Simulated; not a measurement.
# Si2LaRb, PBE: a self-consistent calculation at fixed positions

Program: an electronic-structure code (development build), plane waves with its own PAW datasets. The cell is a known structure type with other elements put in, at an estimated volume. It was generated, and needn't be a real material.

## Input

Lengths are in Å, energies in eV and positions fractional. Keys for the starting density, mixing and convergence are left out.

```yaml
crystal:
  lattice:
    - [2.024407, 3.506368, 0.0]
    - [-2.024407, 3.506368, 0.0]
    - [0.0, -2.337579, 7.558003]
  atoms:
    - { symbol: Si, position: [0.23272, 0.23272, 0.69816] }
    - { symbol: Si, position: [0.76728, 0.76728, 0.30184] }
    - { symbol: La, position: [0.5, 0.5, 0.5] }
    - { symbol: Rb, position: [0.0, 0.0, 0.0] }
kpoints:
  mp_grid: { grid: [5, 5, 3], shift: [0.0, 0.0, 0.5] }
magnetization:
  spin_polarized: false
scf:
  occupations: { method: fermi_dirac }
  lower_state_search: "off"
hamiltonian:
  pseudopotentials: { kind: paw }
  xc: pbe
basis:
  ecutwfc: 420
```

## Result

- Free energy: -10786.6251 eV per cell, -2696.6563 eV per atom (its zero depends on the PAW datasets)
- Energy extrapolated to zero smearing: -10786.5431 eV per cell
- Valence electrons: 28
- k-points at the start of the run: 24
- Spin: not polarised

Electrons near each atom are the smooth valence density's integral over a sphere (radii in Å: Si 1.40, La 1.40, Rb 1.40). The spheres may overlap, only waves up to 11 Å⁻¹ are summed, and the values aren't ionic charges.

| Atom | Electrons |
|---|---|
| Si 1 | 3.21 |
| Si 2 | 3.21 |
| La 3 | 8.54 |
| Rb 4 | 7.53 |

Long-wave Fourier components of the smooth valence density, as its integral over the cell times exp(-iG·r), in electrons:

| h k l | d, Å | Re | Im |
|---|---|---|---|
| 0 0 1 | 7.558 | -3.67 | 0.00 |
| 0 0 2 | 3.779 | 8.01 | 0.00 |
| 1 0 0 | 3.465 | 0.29 | 0.00 |
| 0 1 0 | 3.465 | 0.29 | 0.00 |
| 1 1 -1 | 3.465 | 0.29 | 0.00 |
| 1 0 -1 | 3.350 | 6.78 | 0.00 |
| 0 1 -1 | 3.350 | 6.78 | 0.00 |
| 1 1 0 | 3.350 | 6.78 | 0.00 |
| 1 0 1 | 2.982 | 9.97 | 0.00 |
| 0 1 1 | 2.982 | 9.97 | 0.00 |
| 1 1 -2 | 2.982 | 9.97 | 0.00 |
| 0 1 -2 | 2.774 | 1.15 | 0.00 |
| 1 0 -2 | 2.774 | 1.15 | 0.00 |
| 1 1 1 | 2.774 | 1.15 | 0.00 |

This state isn't known to be the ground state.
